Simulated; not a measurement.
# Pd3LuB, r2SCAN: a self-consistent calculation at fixed positions

Program: an electronic-structure code (development build), plane waves with its own PAW datasets. The cell is strained, with displaced atoms. It was generated, and needn't be a real material.

## Input

Lengths are in Å, energies in eV and positions fractional. Keys for the starting density, mixing and convergence are left out.

```yaml
crystal:
  lattice:
    - [4.110435, -0.066173, -0.019599]
    - [-0.066173, 4.175226, 0.001709]
    - [-0.019599, 0.001709, 4.272414]
  atoms:
    - { symbol: Pd, position: [0.998326, 0.515098, 0.465097] }
    - { symbol: Pd, position: [0.514767, 0.983946, 0.487257] }
    - { symbol: Pd, position: [0.484317, 0.505201, 0.982415] }
    - { symbol: Lu, position: [0.000211, 0.005391, 0.991776] }
    - { symbol: B, position: [0.480554, 0.510354, 0.486165] }
kpoints:
  mp_grid: { grid: [5, 4, 4], shift: [0.5, 0.5, 0.0] }
magnetization:
  spin_polarized: false
scf:
  occupations: { method: fermi_dirac, width: 0.0421 }
  lower_state_search: "off"
hamiltonian:
  pseudopotentials: { kind: paw }
  xc: r2scan
basis:
  ecutwfc: 500
```

## Result

- Free energy: -35860.3967 eV per cell, -7172.0793 eV per atom (its zero depends on the PAW datasets)
- Energy extrapolated to zero smearing: -35860.3915 eV per cell
- Valence electrons: 82
- k-points at the start of the run: 40
- Spin: not polarised

Electrons near each atom are the smooth valence density's integral over a sphere (radii in Å: Pd 1.40, Lu 1.40, B 1.15). The spheres may overlap, only waves up to 11 Å⁻¹ are summed, and the values aren't ionic charges.

| Atom | Electrons |
|---|---|
| Pd 1 | 17.70 |
| Pd 2 | 17.67 |
| Pd 3 | 17.61 |
| Lu 4 | 22.86 |
| B 5 | 3.38 |

Long-wave Fourier components of the smooth valence density, as its integral over the cell times exp(-iG·r), in electrons:

| h k l | d, Å | Re | Im |
|---|---|---|---|
| 0 0 1 | 4.272 | 4.10 | -1.83 |
| 0 1 0 | 4.174 | 3.80 | 2.71 |
| 1 0 0 | 4.109 | 3.97 | -0.21 |
| 0 1 1 | 2.986 | 6.91 | -1.24 |
| 0 1 -1 | 2.985 | 6.24 | -3.85 |
| 1 -1 0 | 2.976 | 6.92 | 3.37 |
| 1 0 -1 | 2.975 | 6.83 | -0.28 |
| 1 0 1 | 2.948 | 7.24 | -4.05 |
| 1 1 0 | 2.882 | 6.68 | 1.11 |
| 1 -1 -1 | 2.450 | 42.5 | -3.91 |
| 1 -1 1 | 2.434 | 41.8 | 5.22 |
| 1 1 -1 | 2.396 | 41.5 | -5.14 |
| 1 1 1 | 2.383 | 41.5 | 3.84 |
| 0 0 2 | 2.136 | 37.2 | 7.99 |

This state isn't known to be the ground state.
